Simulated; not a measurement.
# Ca8Tl24, a composed functional: a self-consistent calculation at fixed positions

Program: an electronic-structure code (development build), plane waves with its own PAW datasets. The cell is strained, with displaced atoms. It was generated, and needn't be a real material.

## Input

Lengths are in Å, energies in eV and positions fractional. Keys for the starting density, mixing and convergence are left out.

```yaml
crystal:
  lattice:
    - [9.536409, 0.232029, -0.107429]
    - [0.232029, 9.475984, 0.150529]
    - [-0.107429, 0.150529, 9.3778]
  atoms:
    - { symbol: Ca, position: [0.982037, 0.00492, 0.026393] }
    - { symbol: Ca, position: [0.001797, 0.495441, 0.018611] }
    - { symbol: Ca, position: [0.500652, 0.999318, 0.985933] }
    - { symbol: Ca, position: [0.497553, 0.003045, 0.501934] }
    - { symbol: Ca, position: [0.495534, 0.52304, 0.989064] }
    - { symbol: Ca, position: [0.483729, 0.505777, 0.496796] }
    - { symbol: Ca, position: [0.99272, 0.012278, 0.505134] }
    - { symbol: Ca, position: [0.999142, 0.525305, 0.498315] }
    - { symbol: Tl, position: [0.516995, 0.242892, 0.258628] }
    - { symbol: Tl, position: [0.490601, 0.738327, 0.271183] }
    - { symbol: Tl, position: [0.979856, 0.245063, 0.244921] }
    - { symbol: Tl, position: [0.011486, 0.25016, 0.757366] }
    - { symbol: Tl, position: [0.989206, 0.74534, 0.241487] }
    - { symbol: Tl, position: [0.009526, 0.741045, 0.747921] }
    - { symbol: Tl, position: [0.493649, 0.232054, 0.747731] }
    - { symbol: Tl, position: [0.502426, 0.756937, 0.751911] }
    - { symbol: Tl, position: [0.265247, 0.005813, 0.23685] }
    - { symbol: Tl, position: [0.243532, 0.476859, 0.246862] }
    - { symbol: Tl, position: [0.748656, 0.004404, 0.249852] }
    - { symbol: Tl, position: [0.739431, 0.993883, 0.756434] }
    - { symbol: Tl, position: [0.75722, 0.498025, 0.238914] }
    - { symbol: Tl, position: [0.756825, 0.498903, 0.758075] }
    - { symbol: Tl, position: [0.233398, 0.982577, 0.755899] }
    - { symbol: Tl, position: [0.248382, 0.498272, 0.75254] }
    - { symbol: Tl, position: [0.25418, 0.255484, 0.982132] }
    - { symbol: Tl, position: [0.23917, 0.768611, 0.981672] }
    - { symbol: Tl, position: [0.736413, 0.254657, 0.996137] }
    - { symbol: Tl, position: [0.747184, 0.263293, 0.502269] }
    - { symbol: Tl, position: [0.74377, 0.746847, 0.99948] }
    - { symbol: Tl, position: [0.755415, 0.754944, 0.477006] }
    - { symbol: Tl, position: [0.24675, 0.247144, 0.508266] }
    - { symbol: Tl, position: [0.257403, 0.758745, 0.512432] }
kpoints:
  mp_grid: { grid: [2, 2, 2], shift: [0.0, 0.5, 0.5] }
magnetization:
  spin_polarized: false
scf:
  occupations: { method: fermi_dirac, width: 0.0179 }
  lower_state_search: "off"
hamiltonian:
  pseudopotentials: { kind: paw }
  xc:
    exchange: { pbe: { weight: 1.0, kappa: 0.861, mu: 0.2294 } }
    correlation: lyp
basis:
  ecutwfc: 420
```

## Result

- Free energy: -289312.3295 eV per cell, -9041.0103 eV per atom (its zero depends on the PAW datasets)
- Energy extrapolated to zero smearing: -289312.3108 eV per cell
- Valence electrons: 392
- k-points at the start of the run: 4
- Spin: not polarised

Electrons near each atom are the smooth valence density's integral over a sphere (radii in Å: Ca 1.40, Tl 1.40). The spheres may overlap, only waves up to 11 Å⁻¹ are summed, and the values aren't ionic charges.

| Atom | Electrons |
|---|---|
| Ca 1 | 8.50 |
| Ca 2 | 8.51 |
| Ca 3 | 8.51 |
| Ca 4 | 8.50 |
| Ca 5 | 8.48 |
| Ca 6 | 8.48 |
| Ca 7 | 8.46 |
| Ca 8 | 8.49 |
| Tl 9 | 11.36 |
| Tl 10 | 11.37 |
| Tl 11 | 11.39 |
| Tl 12 | 11.36 |
| Tl 13 | 11.39 |
| Tl 14 | 11.38 |
| Tl 15 | 11.38 |
| Tl 16 | 11.40 |
| Tl 17 | 11.33 |
| Tl 18 | 11.35 |
| Tl 19 | 11.39 |
| Tl 20 | 11.36 |
| Tl 21 | 11.38 |
| Tl 22 | 11.34 |
| Tl 23 | 11.40 |
| Tl 24 | 11.38 |
| Tl 25 | 11.37 |
| Tl 26 | 11.39 |
| Tl 27 | 11.37 |
| Tl 28 | 11.35 |
| Tl 29 | 11.37 |
| Tl 30 | 11.37 |
| Tl 31 | 11.35 |
| Tl 32 | 11.37 |

Long-wave Fourier components of the smooth valence density, as its integral over the cell times exp(-iG·r), in electrons:

| h k l | d, Å | Re | Im |
|---|---|---|---|
| 1 0 0 | 9.526 | -0.33 | 1.19 |
| 0 1 0 | 9.464 | 1.74 | 0.62 |
| 0 0 1 | 9.372 | 2.75 | 2.21 |
| 1 1 0 | 6.886 | -3.54 | -0.08 |
| 0 1 1 | 6.771 | -2.33 | 0.68 |
| 1 0 -1 | 6.762 | -7.38 | 4.06 |
| 1 0 1 | 6.602 | 12.2 | -0.89 |
| 1 -1 0 | 6.554 | -5.20 | -0.46 |
| 0 1 -1 | 6.553 | 2.70 | -2.78 |
| 1 1 1 | 5.567 | -0.20 | -1.86 |
| 1 1 -1 | 5.532 | -1.08 | -2.03 |
| 1 -1 -1 | 5.473 | -0.22 | 1.33 |
| 1 -1 1 | 5.275 | 0.38 | -3.57 |
| 2 0 0 | 4.763 | -18.9 | 1.88 |

This state isn't known to be the ground state.
